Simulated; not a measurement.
# Zn4Sc4, PBEsol: a self-consistent calculation at fixed positions

Program: an electronic-structure code (development build), plane waves with its own PAW datasets. The cell is strained, with displaced atoms. It was generated, and needn't be a real material.

## Input

Lengths are in Å, energies in eV and positions fractional. Keys for the starting density, mixing and convergence are left out.

```yaml
crystal:
  lattice:
    - [6.569989, 0.017716, -0.034158]
    - [0.017716, 6.668157, 0.028303]
    - [-0.017079, 0.014151, 3.386815]
  atoms:
    - { symbol: Zn, position: [0.248991, 0.23864, 0.449103] }
    - { symbol: Zn, position: [0.261867, 0.739679, 0.487723] }
    - { symbol: Zn, position: [0.743414, 0.256671, 0.516684] }
    - { symbol: Zn, position: [0.745868, 0.754058, 0.482693] }
    - { symbol: Sc, position: [0.00301, 0.023349, 0.00428] }
    - { symbol: Sc, position: [0.0037, 0.504179, 0.033984] }
    - { symbol: Sc, position: [0.480098, 0.968333, 0.020643] }
    - { symbol: Sc, position: [0.489005, 0.502894, 0.966552] }
kpoints:
  mp_grid: { grid: [3, 3, 5], shift: [0.5, 0.0, 0.0] }
magnetization:
  spin_polarized: false
scf:
  occupations: { method: fermi_dirac }
  lower_state_search: "off"
hamiltonian:
  pseudopotentials: { kind: paw }
  xc: pbesol
basis:
  ecutwfc: 420
```

## Result

- Free energy: -21571.7493 eV per cell, -2696.4687 eV per atom (its zero depends on the PAW datasets)
- Energy extrapolated to zero smearing: -21571.6279 eV per cell
- Valence electrons: 92
- k-points at the start of the run: 23
- Spin: not polarised

Electrons near each atom are the smooth valence density's integral over a sphere (radii in Å: Zn 1.40, Sc 1.40). The spheres may overlap, only waves up to 11 Å⁻¹ are summed, and the values aren't ionic charges.

| Atom | Electrons |
|---|---|
| Zn 1 | 11.39 |
| Zn 2 | 11.44 |
| Zn 3 | 11.29 |
| Zn 4 | 11.32 |
| Sc 5 | 9.53 |
| Sc 6 | 9.51 |
| Sc 7 | 9.58 |
| Sc 8 | 9.54 |

Long-wave Fourier components of the smooth valence density, as its integral over the cell times exp(-iG·r), in electrons:

| h k l | d, Å | Re | Im |
|---|---|---|---|
| 0 1 0 | 6.668 | -0.40 | 0.93 |
| 1 0 0 | 6.570 | -1.41 | -2.25 |
| 1 1 0 | 4.692 | 0.36 | -4.18 |
| 1 -1 0 | 4.667 | 0.02 | 2.87 |
| 0 0 1 | 3.387 | -8.13 | -4.72 |
| 0 2 0 | 3.334 | -9.02 | -1.17 |
| 2 0 0 | 3.285 | -8.60 | 2.07 |
| 0 1 1 | 3.030 | 0.09 | -0.98 |
| 1 0 -1 | 3.023 | 4.60 | 0.15 |
| 0 1 -1 | 3.009 | 0.20 | 1.35 |
| 1 0 1 | 2.998 | -2.11 | -3.85 |
| 1 2 0 | 2.980 | -1.80 | -5.84 |
| 1 -2 0 | 2.967 | 4.58 | 2.75 |
| 2 1 0 | 2.953 | -2.21 | 1.26 |

This state isn't known to be the ground state.
